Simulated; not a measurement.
# Sn2Lu2Ag2, PBE: a self-consistent calculation at fixed positions

Program: an electronic-structure code (development build), plane waves with its own PAW datasets. The cell is disordered. It was generated, and needn't be a real material.

## Input

Lengths are in Å, energies in eV and positions fractional. Keys for the starting density, mixing and convergence are left out.

```yaml
crystal:
  lattice:
    - [5.347373, 0.621298, 0.201204]
    - [-1.012797, 6.144633, -0.3686]
    - [-0.532244, 0.181415, 4.18969]
  atoms:
    - { symbol: Sn, position: [0.621692, 0.738787, 0.35215] }
    - { symbol: Sn, position: [0.364709, 0.290876, 0.78794] }
    - { symbol: Lu, position: [0.207235, 0.72061, 0.770995] }
    - { symbol: Lu, position: [0.844159, 0.109318, 0.731339] }
    - { symbol: Ag, position: [0.01783, 0.418415, 0.250268] }
    - { symbol: Ag, position: [0.268397, 0.046003, 0.277515] }
kpoints:
  mp_grid: { grid: [4, 3, 4], shift: [0.5, 0.0, 0.5] }
magnetization:
  spin_polarized: false
scf:
  occupations: { method: fermi_dirac }
  lower_state_search: "off"
hamiltonian:
  pseudopotentials: { kind: paw }
  xc: pbe
basis:
  ecutwfc: 420
```

## Result

- Free energy: -56694.3163 eV per cell, -9449.0527 eV per atom (its zero depends on the PAW datasets)
- Energy extrapolated to zero smearing: -56694.2560 eV per cell
- Valence electrons: 116
- k-points at the start of the run: 24
- Spin: not polarised

Electrons near each atom are the smooth valence density's integral over a sphere (radii in Å: Sn 1.40, Lu 1.40, Ag 1.40). The spheres may overlap, only waves up to 11 Å⁻¹ are summed, and the values aren't ionic charges.

| Atom | Electrons |
|---|---|
| Sn 1 | 12.29 |
| Sn 2 | 12.50 |
| Lu 3 | 22.94 |
| Lu 4 | 22.91 |
| Ag 5 | 18.17 |
| Ag 6 | 18.33 |

Long-wave Fourier components of the smooth valence density, as the integral over the cell of the density times exp(-iG·r), in electrons:

| h k l | d, Å | Re | Im |
|---|---|---|---|
| 0 1 0 | 6.231 | 10.8 | -5.07 |
| 1 0 0 | 5.362 | 16.4 | -21.9 |
| 0 0 1 | 4.213 | -6.11 | 11.5 |
| 1 -1 0 | 4.168 | -14.7 | 14.5 |
| 1 1 0 | 3.968 | 5.00 | -4.62 |
| 0 1 1 | 3.490 | -5.69 | 4.94 |
| 0 1 -1 | 3.490 | -3.51 | -11.3 |
| 1 0 -1 | 3.455 | 3.08 | -9.46 |
| 1 0 1 | 3.187 | 1.05 | -4.50 |
| 0 2 0 | 3.115 | -10.9 | -16.5 |
| 1 -1 -1 | 3.063 | 8.21 | 3.96 |
| 1 1 -1 | 2.981 | 43.1 | -39.9 |
| 1 -1 1 | 2.872 | -16.4 | -12.2 |
| 1 1 1 | 2.804 | -35.3 | 52.9 |

This state isn't known to be the ground state.
